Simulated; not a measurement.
# La4CuLiO8, r2SCAN: a self-consistent calculation at fixed positions

Program: an electronic-structure code (development build), plane waves with its own PAW datasets. The cell is a slab in vacuum. It was generated, and needn't be a real material.

## Input

Lengths are in Å, energies in eV and positions fractional. Keys for the starting density, mixing and convergence are left out.

```yaml
crystal:
  lattice:
    - [5.447595, 0.0, 0.0]
    - [0.074185, -7.460906, 0.0]
    - [0.0, 0.0, 21.23502088]
  atoms:
    - { symbol: La, position: [0.926184, 0.466446, 0.59971784] }
    - { symbol: La, position: [0.997414, 0.230138, 0.43570283] }
    - { symbol: La, position: [0.46359, 0.636934, 0.46684697] }
    - { symbol: La, position: [0.493526, 0.061174, 0.54599754] }
    - { symbol: Cu, position: [0.999057, 0.86581, 0.50584326] }
    - { symbol: Li, position: [0.512229, 0.988197, 0.40028216] }
    - { symbol: O, position: [0.782837, 0.910962, 0.45037637] }
    - { symbol: O, position: [0.236141, 0.794809, 0.56275674] }
    - { symbol: O, position: [0.735238, 0.790508, 0.56838035] }
    - { symbol: O, position: [0.270968, 0.89823, 0.4537366] }
    - { symbol: O, position: [0.975865, 0.171154, 0.5594548] }
    - { symbol: O, position: [0.988001, 0.522795, 0.4609376] }
    - { symbol: O, position: [0.518559, 0.281211, 0.43316009] }
    - { symbol: O, position: [0.477266, 0.391607, 0.59322486] }
kpoints:
  mp_grid: { grid: [4, 3, 1], shift: [0.5, 0.0, 0.0] }
magnetization:
  spin_polarized: false
scf:
  occupations: { method: gaussian, width: 0.1899 }
  lower_state_search: "off"
hamiltonian:
  pseudopotentials: { kind: paw }
  xc: r2scan
efield:
  axis: 3
  dipole_correction: true
basis:
  ecutwfc: 500
```

## Result

- Free energy: -36455.8374 eV per cell, -2603.9884 eV per atom (its zero depends on the PAW datasets)
- Energy extrapolated to zero smearing: -36455.8374 eV per cell
- Valence electrons: 114
- k-points at the start of the run: 6
- Spin: not polarised

Electrons near each atom are the smooth valence density's integral over a sphere (radii in Å: La 1.40, Cu 1.40, Li 1.40, O 0.95). The spheres may overlap, only waves up to 11 Å⁻¹ are summed, and the values aren't ionic charges.

| Atom | Electrons |
|---|---|
| La 1 | 8.04 |
| La 2 | 8.17 |
| La 3 | 8.12 |
| La 4 | 8.10 |
| Cu 5 | 19.89 |
| Li 6 | 3.36 |
| O 7 | 5.76 |
| O 8 | 5.61 |
| O 9 | 5.56 |
| O 10 | 5.75 |
| O 11 | 5.58 |
| O 12 | 5.60 |
| O 13 | 5.54 |
| O 14 | 5.51 |

Long-wave Fourier components of the smooth valence density, as the integral over the cell of the density times exp(-iG·r), in electrons:

| h k l | d, Å | Re | Im |
|---|---|---|---|
| 0 0 1 | 21.235 | -105 | 4.80 |
| 0 0 2 | 10.617 | 80.8 | -6.76 |
| 0 1 0 | 7.461 | 13.4 | 10.4 |
| 0 0 3 | 7.078 | -49.1 | 4.59 |
| 0 1 1 | 7.039 | -15.6 | -15.7 |
| 0 1 -1 | 7.039 | -13.1 | -7.51 |
| 0 1 2 | 6.104 | 18.8 | 20.0 |
| 0 1 -2 | 6.104 | 14.0 | 9.33 |
| 1 0 0 | 5.447 | 14.3 | 2.84 |
| 0 0 4 | 5.309 | 18.7 | 0.75 |
| 1 0 1 | 5.277 | -15.8 | -0.26 |
| 1 0 -1 | 5.277 | -12.8 | -3.95 |
| 0 1 3 | 5.135 | -21.0 | -20.3 |
| 0 1 -3 | 5.135 | -14.4 | -15.6 |

This state isn't known to be the ground state.
